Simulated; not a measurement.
# IrO2, PBE: a self-consistent calculation at fixed positions

Program: an electronic-structure code (development build), plane waves with its own PAW datasets. The cell is a crystal's, with a point defect. It was generated, and needn't be a real material.

## Input

Lengths are in Å, energies in eV and positions fractional. Keys for the starting density, mixing and convergence are left out.

```yaml
crystal:
  lattice:
    - [1.558376, 2.722718, -0.0055]
    - [-1.665781, 2.784728, -0.037598]
    - [0.08921, -1.877218, 5.271784]
  atoms:
    - { symbol: Ir, position: [0.394207, 0.511668, 0.451501] }
    - { symbol: O, position: [0.289533, 0.232787, 0.727922] }
    - { symbol: O, position: [0.747905, 0.686877, 0.287822] }
kpoints:
  mp_grid: { grid: [7, 6, 4], shift: [0.0, 0.5, 0.5] }
magnetization:
  spin_polarized: false
scf:
  occupations: { method: fermi_dirac }
  lower_state_search: "off"
hamiltonian:
  pseudopotentials: { kind: paw }
  xc: pbe
basis:
  ecutwfc: 420
```

## Result

- Free energy: -13064.7344 eV per cell, -4354.9115 eV per atom (its zero depends on the PAW datasets)
- Energy extrapolated to zero smearing: -13064.6741 eV per cell
- Valence electrons: 29
- k-points at the start of the run: 84
- Spin: not polarised

Electrons near each atom are the smooth valence density's integral over a sphere (radii in Å: Ir 1.40, O 0.95). The spheres may overlap, only waves up to 11 Å⁻¹ are summed, and the values aren't ionic charges.

| Atom | Electrons |
|---|---|
| Ir 1 | 16.03 |
| O 2 | 5.37 |
| O 3 | 5.69 |

Long-wave Fourier components of the smooth valence density, as its integral over the cell times exp(-iG·r), in electrons:

| h k l | d, Å | Re | Im |
|---|---|---|---|
| 0 0 1 | 5.256 | -15.1 | -3.96 |
| 0 1 0 | 2.772 | -10.1 | 0.38 |
| 1 1 -1 | 2.718 | -4.95 | -1.89 |
| 1 0 0 | 2.699 | -7.97 | -5.28 |
| 0 1 -1 | 2.684 | 0.81 | -5.53 |
| 0 0 2 | 2.628 | -0.30 | 5.64 |
| 1 1 0 | 2.586 | -0.47 | 3.70 |
| 1 0 -1 | 2.577 | 0.47 | 3.47 |
| 1 1 -2 | 2.273 | 12.4 | 1.13 |
| 0 1 1 | 2.271 | 13.5 | 3.02 |
| 1 0 1 | 2.257 | 10.7 | 4.72 |
| 0 1 -2 | 2.132 | -1.95 | 5.13 |
| 1 1 1 | 2.058 | -4.33 | -4.81 |
| 1 0 -2 | 2.057 | -3.08 | -0.49 |

This state isn't known to be the ground state.
